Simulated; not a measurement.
# F6Hg2Cs2, r2SCAN: a self-consistent calculation at fixed positions

Program: an electronic-structure code (development build), plane waves with its own PAW datasets. The cell is a known structure type with other elements put in, then strained and with its atoms displaced. It was generated, and needn't be a real material.

## Input

Lengths are in Å, energies in eV and positions fractional. Keys for the starting density, mixing and convergence are left out.

```yaml
crystal:
  lattice:
    - [-3.203895, 3.210492, 4.210736]
    - [3.199246, -3.197869, 4.197581]
    - [3.206742, 3.200716, -4.201122]
  atoms:
    - { symbol: F, position: [0.742827, 0.224607, 0.961202] }
    - { symbol: F, position: [0.230387, 0.282019, 0.502215] }
    - { symbol: F, position: [0.283227, 0.774978, 0.05318] }
    - { symbol: F, position: [0.76684, 0.738246, 0.514912] }
    - { symbol: Hg, position: [0.494455, 0.00152, 0.500927] }
    - { symbol: Hg, position: [0.000191, 0.500274, 0.500835] }
    - { symbol: Cs, position: [0.261664, 0.249033, 0.995202] }
    - { symbol: Cs, position: [0.765249, 0.745012, 0.996656] }
    - { symbol: F, position: [0.751169, 0.250781, 0.514128] }
    - { symbol: F, position: [0.265331, 0.766424, 0.512335] }
kpoints:
  mp_grid: { grid: [4, 4, 4], shift: [0.0, 0.0, 0.0] }
magnetization:
  spin_polarized: false
scf:
  occupations: { method: fermi_dirac }
  lower_state_search: "off"
hamiltonian:
  pseudopotentials: { kind: paw }
  xc: r2scan
basis:
  ecutwfc: 500
```

## Result

- Free energy: -43889.2576 eV per cell, -4388.9258 eV per atom (its zero depends on the PAW datasets)
- Energy extrapolated to zero smearing: -43889.2575 eV per cell
- Valence electrons: 100
- k-points at the start of the run: 36
- Spin: not polarised

Electrons near each atom are the smooth valence density's integral over a sphere (radii in Å: F 0.96, Hg 1.40, Cs 1.40). The spheres may overlap, only waves up to 11 Å⁻¹ are summed, and the values aren't ionic charges.

| Atom | Electrons |
|---|---|
| F 1 | 6.74 |
| F 2 | 6.75 |
| F 3 | 6.75 |
| F 4 | 6.72 |
| Hg 5 | 18.86 |
| Hg 6 | 18.65 |
| Cs 7 | 6.70 |
| Cs 8 | 6.71 |
| F 9 | 6.77 |
| F 10 | 6.78 |

Long-wave Fourier components of the smooth valence density, as the integral over the cell of the density times exp(-iG·r), in electrons:

| h k l | d, Å | Re | Im |
|---|---|---|---|
| 1 0 0 | 5.106 | -0.60 | -0.41 |
| 1 0 -1 | 5.098 | 1.86 | 0.47 |
| 0 1 0 | 5.093 | 0.77 | -0.05 |
| 0 1 -1 | 5.091 | -0.32 | -0.01 |
| 0 0 1 | 4.534 | -34.3 | 1.65 |
| 1 -1 0 | 4.529 | -34.3 | 0.11 |
| 1 1 -1 | 4.204 | 33.5 | 1.23 |
| 1 -1 1 | 3.206 | 22.4 | 0.22 |
| 1 -1 -1 | 3.203 | 22.4 | -0.13 |
| 2 0 -1 | 3.086 | -20.7 | 2.09 |
| 1 1 0 | 3.085 | -21.2 | -1.29 |
| 1 1 -2 | 3.081 | -21.1 | 0.35 |
| 0 2 -1 | 3.077 | -21.2 | -1.50 |
| 1 0 1 | 2.716 | -5.24 | 0.96 |

This state isn't known to be the ground state.
